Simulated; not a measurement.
# NH3, a composed functional: a self-consistent calculation at fixed positions

Program: an electronic-structure code (development build), plane waves with its own PAW datasets. The system is an isolated atom, molecule or cluster in a periodic box.

## Input

Lengths are in Å, energies in eV and positions fractional. Keys for the starting density, mixing and convergence are left out.

```yaml
crystal:
  lattice:
    - [9.277299, 0.0, 0.0]
    - [0.0, 10.028863, 0.0]
    - [0.0, 0.0, 9.980995]
  atoms:
    - { symbol: "N", position: [0.539693766, 0.485050424, 0.524784018] }
    - { symbol: H, position: [0.535544257, 0.57418915, 0.570414479] }
    - { symbol: H, position: [0.501613737, 0.499735976, 0.427853011] }
    - { symbol: H, position: [0.460306234, 0.42581085, 0.572146989] }
kpoints:
  mp_grid: { grid: [1, 1, 1], shift: [0.0, 0.0, 0.0] }
magnetization:
  spin_polarized: false
scf:
  occupations: { method: fixed }
  lower_state_search: "off"
hamiltonian:
  pseudopotentials: { kind: paw }
  xc:
    exchange: { pbe: { weight: 1.0, kappa: 1.237, mu: 0.2678 } }
    correlation: lyp
basis:
  ecutwfc: 420
```

## Result

- Free energy: -438.1276 eV per cell, -109.5319 eV per atom (its zero depends on the PAW datasets)
- Valence electrons: 8
- k-points at the start of the run: 1
- Spin: not polarised

Electrons near each atom are the smooth valence density's integral over a sphere (radii in Å: N 1.02, H 0.66). The spheres may overlap, only waves up to 11 Å⁻¹ are summed, and the values aren't ionic charges.

| Atom | Electrons |
|---|---|
| N 1 | 5.37 |
| H 2 | 0.99 |
| H 3 | 0.93 |
| H 4 | 0.90 |

Long-wave Fourier components of the smooth valence density, as its integral over the cell times exp(-iG·r), in electrons:

| h k l | d, Å | Re | Im |
|---|---|---|---|
| 0 1 0 | 10.029 | -7.49 | -0.52 |
| 0 0 1 | 9.981 | -7.39 | 1.16 |
| 1 0 0 | 9.277 | -7.35 | 1.33 |
| 0 1 1 | 7.074 | 7.01 | -0.56 |
| 0 1 -1 | 7.074 | 6.84 | 1.54 |
| 1 1 0 | 6.810 | 6.91 | -0.79 |
| 1 -1 0 | 6.810 | 6.87 | -1.73 |
| 1 0 1 | 6.795 | 6.61 | -2.31 |
| 1 0 -1 | 6.795 | 6.99 | -0.20 |
| 1 1 1 | 5.625 | -6.30 | 1.67 |
| 1 1 -1 | 5.625 | -6.51 | -0.17 |
| 1 -1 1 | 5.625 | -6.11 | 2.62 |
| 1 -1 -1 | 5.625 | -6.61 | 0.64 |
| 0 2 0 | 5.014 | 6.16 | 0.91 |

This state isn't known to be the ground state.
